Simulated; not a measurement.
# Tb4Ir4Si4, r2SCAN: a self-consistent calculation at fixed positions

Program: an electronic-structure code (development build), plane waves with its own PAW datasets. The cell is a slab in vacuum. It was generated, and needn't be a real material.

## Input

Lengths are in Å, energies in eV and positions fractional. Keys for the starting density, mixing and convergence are left out.

```yaml
crystal:
  lattice:
    - [7.67411, 0.0, 0.0]
    - [-0.045475, 4.259567, 0.0]
    - [0.0, 0.0, 17.979338]
  atoms:
    - { symbol: Tb, position: [0.680618, 0.751547, 0.219003] }
    - { symbol: Tb, position: [0.176014, 0.207937, 0.028151] }
    - { symbol: Tb, position: [0.802912, 0.741538, 0.037552] }
    - { symbol: Tb, position: [0.293261, 0.243289, 0.21305] }
    - { symbol: Ir, position: [0.062794, 0.74344, 0.283486] }
    - { symbol: Ir, position: [0.538158, 0.244308, 0.350307] }
    - { symbol: Ir, position: [0.434507, 0.747198, 0.092169] }
    - { symbol: Ir, position: [0.920121, 0.23183, 0.16115] }
    - { symbol: Si, position: [0.346389, 0.774567, 0.314758] }
    - { symbol: Si, position: [0.830157, 0.229149, 0.310074] }
    - { symbol: Si, position: [0.168118, 0.745966, 0.142362] }
    - { symbol: Si, position: [0.685489, 0.213517, 0.118927] }
kpoints:
  mp_grid: { grid: [3, 4, 1], shift: [0.0, 0.0, 0.0] }
magnetization:
  spin_polarized: false
scf:
  occupations: { method: fermi_dirac }
  lower_state_search: standard
hamiltonian:
  pseudopotentials: { kind: paw }
  xc: r2scan
basis:
  ecutwfc: 500
```

## Result

- Free energy: -90155.7120 eV per cell, -7512.9760 eV per atom (its zero depends on the PAW datasets)
- Energy extrapolated to zero smearing: -90155.3898 eV per cell
- Valence electrons: 160
- k-points at the start of the run: 7
- Spin: not polarised

Electrons near each atom are the smooth valence density's integral over a sphere (radii in Å: Tb 1.40, Ir 1.40, Si 1.40). The spheres may overlap, only waves up to 11 Å⁻¹ are summed, and the values aren't ionic charges.

| Atom | Electrons |
|---|---|
| Tb 1 | 16.94 |
| Tb 2 | 16.80 |
| Tb 3 | 16.89 |
| Tb 4 | 17.00 |
| Ir 5 | 15.94 |
| Ir 6 | 15.83 |
| Ir 7 | 16.03 |
| Ir 8 | 16.34 |
| Si 9 | 3.53 |
| Si 10 | 3.24 |
| Si 11 | 3.79 |
| Si 12 | 4.55 |

Long-wave Fourier components of the smooth valence density, as the integral over the cell of the density times exp(-iG·r), in electrons:

| h k l | d, Å | Re | Im |
|---|---|---|---|
| 0 0 1 | 17.979 | 56.1 | -110 |
| 0 0 2 | 8.990 | -25.3 | -38.3 |
| 1 0 0 | 7.674 | 0.10 | -0.81 |
| 1 0 1 | 7.058 | 12.0 | 1.32 |
| 1 0 -1 | 7.058 | 11.3 | -4.99 |
| 0 0 3 | 5.993 | 13.3 | -3.30 |
| 1 0 2 | 5.837 | 3.08 | -8.48 |
| 1 0 -2 | 5.837 | 1.71 | 7.65 |
| 1 0 3 | 4.723 | 3.20 | 6.21 |
| 1 0 -3 | 4.723 | -3.48 | -14.5 |
| 0 0 4 | 4.495 | 15.5 | -20.6 |
| 0 1 0 | 4.260 | 6.01 | 0.78 |
| 0 1 1 | 4.145 | 3.25 | 5.25 |
| 0 1 -1 | 4.145 | 3.92 | 11.3 |

This state isn't known to be the ground state. Spin polarisation was switched off, and a magnetic state may lie much lower.
